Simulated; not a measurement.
# S4FeZn3, r2SCAN: a self-consistent calculation at fixed positions

Program: an electronic-structure code (development build), plane waves with its own PAW datasets. The cell is a known structure type with other elements put in, at an estimated volume. It was generated, and needn't be a real material.

## Input

Lengths are in Å, energies in eV and positions fractional. Keys for the starting density, mixing and convergence are left out.

```yaml
crystal:
  lattice:
    - [-3.41290095, 3.41290095, 3.41290095]
    - [3.41290095, -3.41290095, 3.41290095]
    - [3.41290095, 3.41290095, -3.41290095]
  atoms:
    - { symbol: S, position: [0.334, 0.334, 0.334] }
    - { symbol: S, position: [0.666, 0.0, 0.0] }
    - { symbol: S, position: [0.0, 0.0, 0.666] }
    - { symbol: S, position: [0.0, 0.666, 0.0] }
    - { symbol: Fe, position: [0.0, 0.0, 0.0] }
    - { symbol: Zn, position: [0.0, 0.5, 0.5] }
    - { symbol: Zn, position: [0.5, 0.0, 0.5] }
    - { symbol: Zn, position: [0.5, 0.5, 0.0] }
kpoints:
  mp_grid: { grid: [4, 4, 4], shift: [0.5, 0.5, 0.5] }
magnetization:
  spin_polarized: true
scf:
  occupations: { method: fermi_dirac }
hamiltonian:
  pseudopotentials: { kind: paw }
  xc: r2scan
basis:
  ecutwfc: 500
```

## Result

- Free energy: -18085.6162 eV per cell, -2260.7020 eV per atom (its zero depends on the PAW datasets)
- Energy extrapolated to zero smearing: -18085.5594 eV per cell
- Valence electrons: 76
- k-points at the start of the run: 6
- Spin: collinear, with every site's spin moment under 0.01 μB

Electrons near each atom are the smooth valence density's integral over a sphere (radii in Å: S 1.32, Fe 1.40, Zn 1.40). The spheres may overlap, only waves up to 11 Å⁻¹ are summed, and the values aren't ionic charges.

| Atom | Electrons |
|---|---|
| S 1 | 5.45 |
| S 2 | 5.45 |
| S 3 | 5.45 |
| S 4 | 5.45 |
| Fe 5 | 17.38 |
| Zn 6 | 10.79 |
| Zn 7 | 10.79 |
| Zn 8 | 10.79 |

Long-wave Fourier components of the smooth valence density, as its integral over the cell times exp(-iG·r), in electrons:

| h k l | d, Å | Re | Im |
|---|---|---|---|
| 1 0 0 | 4.827 | 8.03 | 0.00 |
| 0 0 1 | 4.827 | 8.03 | 0.00 |
| 0 1 0 | 4.827 | 8.03 | 0.00 |
| 0 1 -1 | 4.827 | 8.03 | 0.00 |
| 1 0 -1 | 4.827 | 8.03 | 0.00 |
| 1 -1 0 | 4.827 | 8.03 | 0.00 |
| 1 1 -1 | 3.413 | 32.7 | 0.00 |
| 1 -1 1 | 3.413 | 32.7 | 0.00 |
| 1 -1 -1 | 3.413 | 32.7 | 0.00 |
| 1 0 1 | 2.787 | 1.73 | 5.92 |
| 1 1 0 | 2.787 | 1.73 | 5.92 |
| 1 1 -2 | 2.787 | 1.73 | 5.92 |
| 2 0 -1 | 2.787 | 1.73 | -5.92 |
| 0 1 1 | 2.787 | 1.73 | 5.92 |

This state isn't known to be the ground state.
